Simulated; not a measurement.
# Ga2ReO6Mg, PBE: a self-consistent calculation at fixed positions

Program: an electronic-structure code (development build), plane waves with its own PAW datasets. The cell is a known structure type with other elements put in, at an estimated volume. It was generated, and needn't be a real material.

## Input

Lengths are in Å, energies in eV and positions fractional. Keys for the starting density, mixing and convergence are left out.

```yaml
crystal:
  lattice:
    - [0.0, 3.613543, 3.613543]
    - [3.613543, 0.0, 3.613543]
    - [3.613543, 3.613543, 0.0]
  atoms:
    - { symbol: Ga, position: [0.25, 0.25, 0.25] }
    - { symbol: Ga, position: [0.75, 0.75, 0.75] }
    - { symbol: Re, position: [0.0, 0.0, 0.0] }
    - { symbol: O, position: [0.7575, 0.2425, 0.2425] }
    - { symbol: O, position: [0.2425, 0.7575, 0.2425] }
    - { symbol: O, position: [0.2425, 0.7575, 0.7575] }
    - { symbol: O, position: [0.7575, 0.2425, 0.7575] }
    - { symbol: O, position: [0.2425, 0.2425, 0.7575] }
    - { symbol: O, position: [0.7575, 0.7575, 0.2425] }
    - { symbol: Mg, position: [0.5, 0.5, 0.5] }
kpoints:
  mp_grid: { grid: [4, 4, 4], shift: [0.0, 0.0, 0.0] }
magnetization:
  spin_polarized: false
scf:
  occupations: { method: fermi_dirac }
  lower_state_search: "off"
hamiltonian:
  pseudopotentials: { kind: paw }
  xc: pbe
basis:
  ecutwfc: 420
```

## Result

- Free energy: -23757.4483 eV per cell, -2375.7448 eV per atom (its zero depends on the PAW datasets)
- Energy extrapolated to zero smearing: -23757.4125 eV per cell
- Valence electrons: 87
- k-points at the start of the run: 8
- Spin: not polarised

Electrons near each atom are the smooth valence density's integral over a sphere (radii in Å: Ga 1.40, Re 1.40, O 0.95, Mg 1.40). The spheres may overlap, only waves up to 11 Å⁻¹ are summed, and the values aren't ionic charges.

| Atom | Electrons |
|---|---|
| Ga 1 | 11.64 |
| Ga 2 | 11.64 |
| Re 3 | 17.17 |
| O 4 | 5.94 |
| O 5 | 5.94 |
| O 6 | 5.94 |
| O 7 | 5.94 |
| O 8 | 5.94 |
| O 9 | 5.94 |
| Mg 10 | 11.69 |

Long-wave Fourier components of the smooth valence density, as its integral over the cell times exp(-iG·r), in electrons:

| h k l | d, Å | Re | Im |
|---|---|---|---|
| 0 0 1 | 4.173 | 3.76 | 0.00 |
| 0 1 0 | 4.173 | 3.76 | 0.00 |
| 1 0 0 | 4.173 | 3.76 | 0.00 |
| 1 1 1 | 4.173 | 3.76 | 0.00 |
| 0 1 1 | 3.614 | 7.43 | 0.00 |
| 1 0 1 | 3.614 | 7.43 | 0.00 |
| 1 1 0 | 3.614 | 7.43 | 0.00 |
| 0 1 -1 | 2.555 | 21.9 | 0.00 |
| 1 0 -1 | 2.555 | 21.9 | 0.00 |
| 1 1 2 | 2.555 | 21.9 | 0.00 |
| 1 2 1 | 2.555 | 21.9 | 0.00 |
| 1 -1 0 | 2.555 | 21.9 | 0.00 |
| 2 1 1 | 2.555 | 21.9 | 0.00 |
| 0 1 2 | 2.179 | -1.11 | 0.00 |

This state isn't known to be the ground state.
